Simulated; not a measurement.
# Sm2Zn8P6, r2SCAN: a self-consistent calculation at fixed positions

Program: an electronic-structure code (development build), plane waves with its own PAW datasets. The cell is a known structure type with other elements put in, at an estimated volume. It was generated, and needn't be a real material.

## Input

Lengths are in Å, energies in eV and positions fractional. Keys for the starting density, mixing and convergence are left out.

```yaml
crystal:
  lattice:
    - [5.937122, 0.0, 0.0]
    - [0.0, 5.937122, 0.0]
    - [0.0, 0.0, 7.542312]
  atoms:
    - { symbol: Sm, position: [0.25, 0.25, 0.02013] }
    - { symbol: Sm, position: [0.75, 0.75, 0.97987] }
    - { symbol: Zn, position: [0.48269, 0.01731, 0.67259] }
    - { symbol: Zn, position: [0.48269, 0.48269, 0.67259] }
    - { symbol: Zn, position: [0.01731, 0.48269, 0.67259] }
    - { symbol: Zn, position: [0.01731, 0.01731, 0.67259] }
    - { symbol: Zn, position: [0.98269, 0.98269, 0.32741] }
    - { symbol: Zn, position: [0.98269, 0.51731, 0.32741] }
    - { symbol: Zn, position: [0.51731, 0.51731, 0.32741] }
    - { symbol: Zn, position: [0.51731, 0.98269, 0.32741] }
    - { symbol: P, position: [0.75, 0.25, 0.8466] }
    - { symbol: P, position: [0.25, 0.75, 0.8466] }
    - { symbol: P, position: [0.25, 0.75, 0.1534] }
    - { symbol: P, position: [0.75, 0.25, 0.1534] }
    - { symbol: P, position: [0.25, 0.25, 0.4756] }
    - { symbol: P, position: [0.75, 0.75, 0.5244] }
kpoints:
  mp_grid: { grid: [3, 3, 3], shift: [0.5, 0.5, 0.0] }
magnetization:
  spin_polarized: false
scf:
  occupations: { method: fermi_dirac }
  lower_state_search: standard
hamiltonian:
  pseudopotentials: { kind: paw }
  xc: r2scan
basis:
  ecutwfc: 500
```

## Result

- Free energy: -47670.3199 eV per cell, -2979.3950 eV per atom (its zero depends on the PAW datasets)
- Energy extrapolated to zero smearing: -47670.1566 eV per cell
- Valence electrons: 158
- k-points at the start of the run: 14 (the crystal's symmetry wasn't imposed)
- Spin: not polarised

Electrons near each atom are the smooth valence density's integral over a sphere (radii in Å: Sm 1.40, Zn 1.40, P 1.39). The spheres may overlap, only waves up to 11 Å⁻¹ are summed, and the values aren't ionic charges.

| Atom | Electrons |
|---|---|
| Sm 1 | 13.74 |
| Sm 2 | 13.74 |
| Zn 3 | 11.52 |
| Zn 4 | 11.52 |
| Zn 5 | 11.52 |
| Zn 6 | 11.52 |
| Zn 7 | 11.52 |
| Zn 8 | 11.52 |
| Zn 9 | 11.52 |
| Zn 10 | 11.52 |
| P 11 | 4.78 |
| P 12 | 4.78 |
| P 13 | 4.78 |
| P 14 | 4.78 |
| P 15 | 4.85 |
| P 16 | 4.85 |

Long-wave Fourier components of the smooth valence density, as its integral over the cell times exp(-iG·r), in electrons:

| h k l | d, Å | Re | Im |
|---|---|---|---|
| 0 0 1 | 7.542 | -12.5 | 0.00 |
| 0 1 1 | 4.665 | 3.72 | 0.00 |
| 0 1 -1 | 4.665 | -3.72 | 0.00 |
| 1 0 1 | 4.665 | 3.72 | 0.00 |
| 1 0 -1 | 4.665 | -3.72 | 0.00 |
| 1 1 0 | 4.198 | -17.4 | 0.00 |
| 1 -1 0 | 4.198 | 17.4 | 0.00 |
| 0 0 2 | 3.771 | -20.7 | 0.00 |
| 1 1 1 | 3.668 | -9.23 | 0.00 |
| 1 1 -1 | 3.668 | -9.23 | 0.00 |
| 1 -1 1 | 3.668 | 9.23 | 0.00 |
| 1 -1 -1 | 3.668 | 9.23 | 0.00 |
| 0 1 2 | 3.183 | -9.69 | 0.00 |
| 0 1 -2 | 3.183 | 9.69 | 0.00 |

This state isn't known to be the ground state.
